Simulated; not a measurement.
# Rh2B2Ba, r2SCAN: a self-consistent calculation at fixed positions

Program: an electronic-structure code (development build), plane waves with its own PAW datasets. The cell is a known structure type with other elements put in, then strained and with its atoms displaced. It was generated, and needn't be a real material.

## Input

Lengths are in Å, energies in eV and positions fractional. Keys for the starting density, mixing and convergence are left out.

```yaml
crystal:
  lattice:
    - [0.048134, 3.867859, 0.015576]
    - [3.896135, 0.048134, -0.044328]
    - [2.036384, 1.935421, -5.615517]
  atoms:
    - { symbol: Rh, position: [0.811167, 0.278416, 0.464087] }
    - { symbol: Rh, position: [0.256502, 0.784915, 0.463129] }
    - { symbol: B, position: [0.373549, 0.353401, 0.267251] }
    - { symbol: B, position: [0.614183, 0.640102, 0.770865] }
    - { symbol: Ba, position: [0.961773, 0.052433, 0.012479] }
kpoints:
  mp_grid: { grid: [5, 5, 3], shift: [0.5, 0.0, 0.0] }
magnetization:
  spin_polarized: false
scf:
  occupations: { method: fermi_dirac }
  lower_state_search: "off"
hamiltonian:
  pseudopotentials: { kind: paw }
  xc: r2scan
basis:
  ecutwfc: 500
```

## Result

- Free energy: -19107.2293 eV per cell, -3821.4459 eV per atom (its zero depends on the PAW datasets)
- Energy extrapolated to zero smearing: -19107.1823 eV per cell
- Valence electrons: 50
- k-points at the start of the run: 38
- Spin: not polarised

Electrons near each atom are the smooth valence density's integral over a sphere (radii in Å: Rh 1.40, B 1.15, Ba 1.40). The spheres may overlap, only waves up to 11 Å⁻¹ are summed, and the values aren't ionic charges.

| Atom | Electrons |
|---|---|
| Rh 1 | 16.37 |
| Rh 2 | 16.36 |
| B 3 | 2.76 |
| B 4 | 2.27 |
| Ba 5 | 7.49 |

Long-wave Fourier components of the smooth valence density, as its integral over the cell times exp(-iG·r), in electrons:

| h k l | d, Å | Re | Im |
|---|---|---|---|
| 0 0 1 | 5.600 | -21.7 | -7.29 |
| 0 1 1 | 3.705 | 1.14 | -1.63 |
| 1 0 0 | 3.665 | 6.17 | 0.12 |
| 0 1 0 | 3.652 | 2.78 | -1.69 |
| 1 0 1 | 3.646 | -2.09 | 0.90 |
| 0 0 2 | 2.800 | 18.6 | 9.05 |
| 1 1 1 | 2.779 | -14.2 | 3.01 |
| 0 1 2 | 2.727 | 4.03 | -1.46 |
| 1 -1 0 | 2.710 | -14.6 | 1.77 |
| 1 0 -1 | 2.697 | 1.03 | 2.43 |
| 1 0 2 | 2.675 | 7.42 | 0.80 |
| 0 1 -1 | 2.665 | 3.70 | -0.28 |
| 1 1 2 | 2.499 | 20.1 | 0.18 |
| 1 1 0 | 2.479 | 18.1 | -7.24 |

This state isn't known to be the ground state.
